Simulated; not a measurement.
# O4Na2Cu2, r2SCAN +U: a self-consistent calculation at fixed positions

Program: an electronic-structure code (development build), plane waves with its own PAW datasets. The cell matches entry 1527508 of the Crystallography Open Database, at 0.987 times its volume per atom.

## Input

Lengths are in Å, energies in eV and positions fractional. Keys for the starting density, mixing and convergence are left out.

```yaml
crystal:
  lattice:
    - [5.47167615, 0.0, 0.0]
    - [-4.10411552, 5.22290206, 0.0]
    - [-1.36939249, -0.03342143, 3.1627901]
  atoms:
    - { symbol: O, position: [0.4025, 0.23, 0.92] }
    - { symbol: O, position: [0.9025, 0.23, 0.92] }
    - { symbol: O, position: [0.0975, 0.77, 0.08] }
    - { symbol: O, position: [0.5975, 0.77, 0.08] }
    - { symbol: Na, position: [0.25, 0.5, 0.5] }
    - { symbol: Na, position: [0.75, 0.5, 0.5] }
    - { symbol: Cu, position: [0.0, 0.0, 0.0] }
    - { symbol: Cu, position: [0.5, 0.0, 0.0] }
kpoints:
  mp_grid: { grid: [5, 4, 6], shift: [0.0, 0.5, 0.0] }
magnetization:
  spin_polarized: true
scf:
  occupations: { method: methfessel_paxton, width: 0.0155 }
hamiltonian:
  pseudopotentials: { kind: paw }
  xc: r2scan
  hubbard:
    projectors: all-electron-ortho-atomic
    sites: [{ species: Cu, l: d, u_eff: 5.24 }]
basis:
  ecutwfc: 500
```

## Result

- Free energy: -18510.0364 eV per cell, -2313.7546 eV per atom (its zero depends on the PAW datasets)
- Energy extrapolated to zero smearing: -18510.0364 eV per cell
- Valence electrons: 80
- k-points at the start of the run: 60
- Spin: collinear, with every site's spin moment under 0.01 μB

Electrons near each atom are the smooth valence density's integral over a sphere (radii in Å: O 0.95, Na 1.40, Cu 1.40). The spheres may overlap, only waves up to 11 Å⁻¹ are summed, and the values aren't ionic charges.

| Atom | Electrons |
|---|---|
| O 1 | 5.67 |
| O 2 | 5.67 |
| O 3 | 5.67 |
| O 4 | 5.67 |
| Na 5 | 8.46 |
| Na 6 | 8.46 |
| Cu 7 | 19.79 |
| Cu 8 | 19.79 |

Long-wave Fourier components of the smooth valence density, as the integral over the cell of the density times exp(-iG·r), in electrons:

| h k l | d, Å | Re | Im |
|---|---|---|---|
| 0 1 0 | 5.223 | 21.0 | 0.00 |
| 0 0 1 | 3.163 | 31.9 | 0.00 |
| 0 1 -1 | 2.718 | 34.1 | 0.00 |
| 0 1 1 | 2.693 | 49.7 | 0.00 |
| 0 2 0 | 2.611 | 23.7 | 0.00 |
| 2 -1 -1 | 2.444 | 5.25 | 0.00 |
| 2 -2 0 | 2.443 | 5.25 | 0.00 |
| 2 -2 -1 | 2.440 | 24.5 | 0.00 |
| 2 -1 0 | 2.439 | 24.5 | 0.00 |
| 2 0 -1 | 2.041 | 43.5 | 0.00 |
| 2 -3 0 | 2.041 | 43.4 | 0.00 |
| 2 -3 -1 | 2.033 | 16.5 | 0.00 |
| 2 0 0 | 2.032 | 16.5 | 0.00 |
| 0 2 -1 | 2.024 | 0.41 | 0.00 |

This state isn't known to be the ground state.
